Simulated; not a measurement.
# BeGe2HoO4, r2SCAN: a self-consistent calculation at fixed positions

Program: an electronic-structure code (development build), plane waves with its own PAW datasets. The cell is a known structure type with other elements put in, at an estimated volume. It was generated, and needn't be a real material.

## Input

Lengths are in Å, energies in eV and positions fractional. Keys for the starting density, mixing and convergence are left out.

```yaml
crystal:
  lattice:
    - [3.31188, 0.0, 0.0]
    - [0.0, 3.31188, 0.0]
    - [0.0, 0.0, 8.122709]
  atoms:
    - { symbol: Be, position: [0.0, 0.0, 0.5] }
    - { symbol: Ge, position: [0.5, 0.5, 0.7416] }
    - { symbol: Ge, position: [0.5, 0.5, 0.2584] }
    - { symbol: Ho, position: [0.0, 0.0, 0.0] }
    - { symbol: O, position: [0.5, 0.0, 0.858] }
    - { symbol: O, position: [0.0, 0.5, 0.858] }
    - { symbol: O, position: [0.5, 0.0, 0.142] }
    - { symbol: O, position: [0.0, 0.5, 0.142] }
kpoints:
  mp_grid: { grid: [5, 5, 3], shift: [0.5, 0.5, 0.5] }
magnetization:
  spin_polarized: false
scf:
  occupations: { method: fermi_dirac }
hamiltonian:
  pseudopotentials: { kind: paw }
  xc: r2scan
basis:
  ecutwfc: 500
```

## Result

- Free energy: -22297.2480 eV per cell, -2787.1560 eV per atom (its zero depends on the PAW datasets)
- Energy extrapolated to zero smearing: -22297.1375 eV per cell
- Valence electrons: 75
- k-points at the start of the run: 38 (the crystal's symmetry wasn't imposed)
- Spin: not polarised

Electrons near each atom are the smooth valence density's integral over a sphere (radii in Å: Be 1.31, Ge 1.40, Ho 1.40, O 0.95). The spheres may overlap, only waves up to 11 Å⁻¹ are summed, and the values aren't ionic charges.

| Atom | Electrons |
|---|---|
| Be 1 | 1.16 |
| Ge 2 | 13.82 |
| Ge 3 | 13.82 |
| Ho 4 | 20.58 |
| O 5 | 6.03 |
| O 6 | 6.03 |
| O 7 | 6.03 |
| O 8 | 6.03 |

Long-wave Fourier components of the smooth valence density, as its integral over the cell times exp(-iG·r), in electrons:

| h k l | d, Å | Re | Im |
|---|---|---|---|
| 0 0 1 | 8.123 | 30.9 | 0.00 |
| 0 0 2 | 4.061 | -9.23 | 0.00 |
| 0 1 0 | 3.312 | -5.21 | 0.00 |
| 1 0 0 | 3.312 | -5.18 | 0.00 |
| 0 1 1 | 3.067 | 14.7 | 0.00 |
| 0 1 -1 | 3.067 | 14.7 | 0.00 |
| 1 0 1 | 3.067 | 14.7 | 0.00 |
| 1 0 -1 | 3.067 | 14.7 | 0.00 |
| 0 0 3 | 2.708 | 0.25 | 0.00 |
| 0 1 2 | 2.567 | 29.6 | 0.00 |
| 0 1 -2 | 2.567 | 29.6 | 0.00 |
| 1 0 2 | 2.567 | 29.6 | 0.00 |
| 1 0 -2 | 2.567 | 29.6 | 0.00 |
| 1 1 0 | 2.342 | 12.6 | 0.00 |

This state isn't known to be the ground state.
